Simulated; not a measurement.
# S4K2Mn4, r2SCAN: a self-consistent calculation at fixed positions

Program: an electronic-structure code (development build), plane waves with its own PAW datasets. The cell is a known structure type with other elements put in, at an estimated volume. It was generated, and needn't be a real material.

## Input

Lengths are in Å, energies in eV and positions fractional. Keys for the starting density, mixing and convergence are left out.

```yaml
crystal:
  lattice:
    - [0.0, 3.81532379, 0.0]
    - [7.63064758, 0.0, 0.0]
    - [1.9076614, 1.9076614, -6.45565658]
  atoms:
    - { symbol: S, position: [0.36, 0.18, 0.28] }
    - { symbol: S, position: [0.36, 0.68, 0.28] }
    - { symbol: S, position: [0.64, 0.32, 0.72] }
    - { symbol: S, position: [0.64, 0.82, 0.72] }
    - { symbol: K, position: [0.0, 0.0, 0.0] }
    - { symbol: K, position: [0.0, 0.5, 0.0] }
    - { symbol: Mn, position: [0.75, 0.125, 0.5] }
    - { symbol: Mn, position: [0.75, 0.625, 0.5] }
    - { symbol: Mn, position: [0.25, 0.375, 0.5] }
    - { symbol: Mn, position: [0.25, 0.875, 0.5] }
kpoints:
  mp_grid: { grid: [5, 3, 3], shift: [0.5, 0.5, 0.5] }
magnetization:
  spin_polarized: true
scf:
  occupations: { method: gaussian, width: 0.0112 }
hamiltonian:
  pseudopotentials: { kind: paw }
  xc: r2scan
basis:
  ecutwfc: 500
```

## Result

- Free energy: -22334.1801 eV per cell, -2233.4180 eV per atom (its zero depends on the PAW datasets)
- Energy extrapolated to zero smearing: -22334.1801 eV per cell
- Valence electrons: 102
- k-points at the start of the run: 23 (the crystal's symmetry wasn't imposed)
- Spin: collinear
- Total spin moment of the cell: about 0.0 μB

Electrons near each atom are the smooth valence density's integral over a sphere (radii in Å: S 1.32, K 1.40, Mn 1.40). The spheres may overlap, only waves up to 11 Å⁻¹ are summed, and the values aren't ionic charges. The spin moments are the program's own, from other spheres that don't overlap.

| Atom | Electrons | Spin moment, μB |
|---|---|---|
| S 1 | 5.57 | 0.06 |
| S 2 | 5.57 | -0.06 |
| S 3 | 5.57 | 0.06 |
| S 4 | 5.57 | -0.06 |
| K 5 | 7.87 | 0.00 |
| K 6 | 7.87 | 0.00 |
| Mn 7 | 14.60 | 3.53 |
| Mn 8 | 14.60 | -3.53 |
| Mn 9 | 14.60 | 3.53 |
| Mn 10 | 14.60 | -3.53 |

Long-wave Fourier components of the smooth valence density, as its integral over the cell times exp(-iG·r), in electrons:

| h k l | d, Å | Re | Im |
|---|---|---|---|
| 0 0 1 | 6.456 | -43.1 | 0.00 |
| 0 2 0 | 3.659 | 2.74 | 0.00 |
| 1 0 0 | 3.659 | 2.72 | 0.00 |
| 0 2 1 | 3.659 | 2.79 | 0.00 |
| 1 0 1 | 3.659 | 2.78 | 0.00 |
| 0 0 2 | 3.228 | 43.0 | 0.00 |
| 0 2 -1 | 2.855 | 18.1 | 0.00 |
| 1 0 -1 | 2.855 | 18.2 | 0.00 |
| 0 2 2 | 2.855 | 18.0 | 0.00 |
| 1 0 2 | 2.855 | 18.1 | 0.00 |
| 1 -2 0 | 2.698 | -21.0 | 0.00 |
| 1 2 1 | 2.698 | -21.1 | 0.00 |
| 1 2 0 | 2.489 | 43.7 | 0.00 |
| 1 -2 1 | 2.489 | 43.6 | 0.00 |

This state isn't known to be the ground state.
